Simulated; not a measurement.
# Bi2Te2S, PBE: a self-consistent calculation at fixed positions

Program: an electronic-structure code (development build), plane waves with its own PAW datasets. The cell is strained, with displaced atoms. It was generated, and needn't be a real material.

## Input

Lengths are in Å, energies in eV and positions fractional. Keys for the starting density, mixing and convergence are left out.

```yaml
crystal:
  lattice:
    - [4.106854, 0.092842, -0.02516]
    - [-1.973024, 3.649403, -0.037092]
    - [-2.085382, 1.051574, 9.999576]
  atoms:
    - { symbol: Bi, position: [0.071814, 0.82477, 0.330208] }
    - { symbol: Bi, position: [0.936596, 0.129044, 0.670224] }
    - { symbol: Te, position: [0.713961, 0.285562, 0.164334] }
    - { symbol: Te, position: [0.292453, 0.708579, 0.834796] }
    - { symbol: S, position: [0.468292, 0.492803, 0.499535] }
kpoints:
  mp_grid: { grid: [5, 5, 2], shift: [0.5, 0.0, 0.5] }
magnetization:
  spin_polarized: false
scf:
  occupations: { method: fermi_dirac }
  lower_state_search: "off"
hamiltonian:
  pseudopotentials: { kind: paw }
  xc: pbe
basis:
  ecutwfc: 420
```

## Result

- Free energy: -39655.7991 eV per cell, -7931.1598 eV per atom (its zero depends on the PAW datasets)
- Energy extrapolated to zero smearing: -39655.7976 eV per cell
- Valence electrons: 68
- k-points at the start of the run: 25
- Spin: not polarised

Electrons near each atom are the smooth valence density's integral over a sphere (radii in Å: Bi 1.40, Te 1.40, S 1.32). The spheres may overlap, only waves up to 11 Å⁻¹ are summed, and the values aren't ionic charges.

| Atom | Electrons |
|---|---|
| Bi 1 | 12.77 |
| Bi 2 | 12.77 |
| Te 3 | 14.15 |
| Te 4 | 14.14 |
| S 5 | 5.29 |

Long-wave Fourier components of the smooth valence density, as its integral over the cell times exp(-iG·r), in electrons:

| h k l | d, Å | Re | Im |
|---|---|---|---|
| 0 0 1 | 10.000 | -3.59 | 0.04 |
| 0 0 2 | 5.000 | -20.1 | -0.02 |
| 0 1 0 | 3.676 | 2.06 | 1.31 |
| 1 0 0 | 3.619 | 8.31 | -1.02 |
| 1 0 -1 | 3.571 | -18.7 | 1.18 |
| 0 1 1 | 3.563 | -9.30 | 0.88 |
| 1 -1 -1 | 3.496 | 9.51 | -2.79 |
| 1 -1 0 | 3.431 | -11.9 | 0.65 |
| 0 1 -1 | 3.348 | 0.65 | -2.16 |
| 0 0 3 | 3.333 | -6.17 | -0.27 |
| 1 0 1 | 3.257 | 3.61 | 0.74 |
| 1 -1 -2 | 3.184 | 4.04 | 2.31 |
| 1 0 -2 | 3.155 | -31.0 | 0.10 |
| 0 1 2 | 3.108 | -33.2 | -2.76 |

This state isn't known to be the ground state.
